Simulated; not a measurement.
# O4C4H2Li2, a composed functional: a self-consistent calculation at fixed positions

Program: an electronic-structure code (development build), plane waves with its own PAW datasets. The cell comes from a database entry, at a slightly scaled volume.

## Input

Lengths are in Å, energies in eV and positions fractional. Keys for the starting density, mixing and convergence are left out.

```yaml
crystal:
  lattice:
    - [3.323494, 0.0, 0.0]
    - [0.963089, 4.811065, 0.0]
    - [0.438687, 1.647425, 7.240444]
  atoms:
    - { symbol: O, position: [0.89721, 0.81525, 0.71909] }
    - { symbol: O, position: [0.10279, 0.18475, 0.28091] }
    - { symbol: O, position: [0.59625, 0.27147, 0.64509] }
    - { symbol: O, position: [0.40375, 0.72853, 0.35491] }
    - { symbol: C, position: [0.7996, 0.06094, 0.75257] }
    - { symbol: C, position: [0.2004, 0.93906, 0.24743] }
    - { symbol: C, position: [0.9194, 0.10644, 0.93227] }
    - { symbol: C, position: [0.0806, 0.89356, 0.06773] }
    - { symbol: H, position: [0.860289, 0.321404, 0.94742] }
    - { symbol: H, position: [0.139711, 0.678596, 0.05258] }
    - { symbol: Li, position: [0.4499, 0.6788, 0.6228] }
    - { symbol: Li, position: [0.5501, 0.3212, 0.3772] }
kpoints:
  mp_grid: { grid: [6, 4, 3], shift: [0.0, 0.0, 0.0] }
magnetization:
  spin_polarized: false
scf:
  occupations: { method: gaussian, width: 0.1842 }
  lower_state_search: "off"
hamiltonian:
  pseudopotentials: { kind: paw }
  xc: { exchange: { b88: 0.54, rpbe: 0.46 }, correlation: pbe }
basis:
  ecutwfc: 420
```

## Result

- Free energy: -3728.3332 eV per cell, -310.6944 eV per atom (its zero depends on the PAW datasets)
- Energy extrapolated to zero smearing: -3728.3332 eV per cell
- Valence electrons: 48
- k-points at the start of the run: 38
- Spin: not polarised

Electrons near each atom are the smooth valence density's integral over a sphere (radii in Å: O 0.95, C 1.06, H 0.66, Li 1.40). The spheres may overlap, only waves up to 11 Å⁻¹ are summed, and the values aren't ionic charges.

| Atom | Electrons |
|---|---|
| O 1 | 6.00 |
| O 2 | 6.00 |
| O 3 | 6.01 |
| O 4 | 6.01 |
| C 5 | 5.66 |
| C 6 | 5.66 |
| C 7 | 4.71 |
| C 8 | 4.71 |
| H 9 | 0.91 |
| H 10 | 0.91 |
| Li 11 | 3.53 |
| Li 12 | 3.53 |

Long-wave Fourier components of the smooth valence density, as its integral over the cell times exp(-iG·r), in electrons:

| h k l | d, Å | Re | Im |
|---|---|---|---|
| 0 0 1 | 7.240 | -4.62 | 0.00 |
| 0 1 0 | 4.691 | 10.6 | 0.00 |
| 0 1 1 | 4.409 | 5.48 | 0.00 |
| 0 0 2 | 3.620 | -11.7 | 0.00 |
| 0 1 -1 | 3.590 | 4.90 | 0.00 |
| 1 0 0 | 3.259 | 2.85 | 0.00 |
| 0 1 2 | 3.234 | -4.10 | 0.00 |
| 1 0 1 | 2.988 | -3.43 | 0.00 |
| 1 0 -1 | 2.955 | 23.9 | 0.00 |
| 1 1 0 | 2.949 | 14.3 | 0.00 |
| 1 1 1 | 2.889 | -14.5 | 0.00 |
| 0 1 -2 | 2.600 | -4.88 | 0.00 |
| 1 1 -1 | 2.596 | 12.3 | 0.00 |
| 1 1 2 | 2.479 | 8.02 | 0.00 |

This state isn't known to be the ground state.
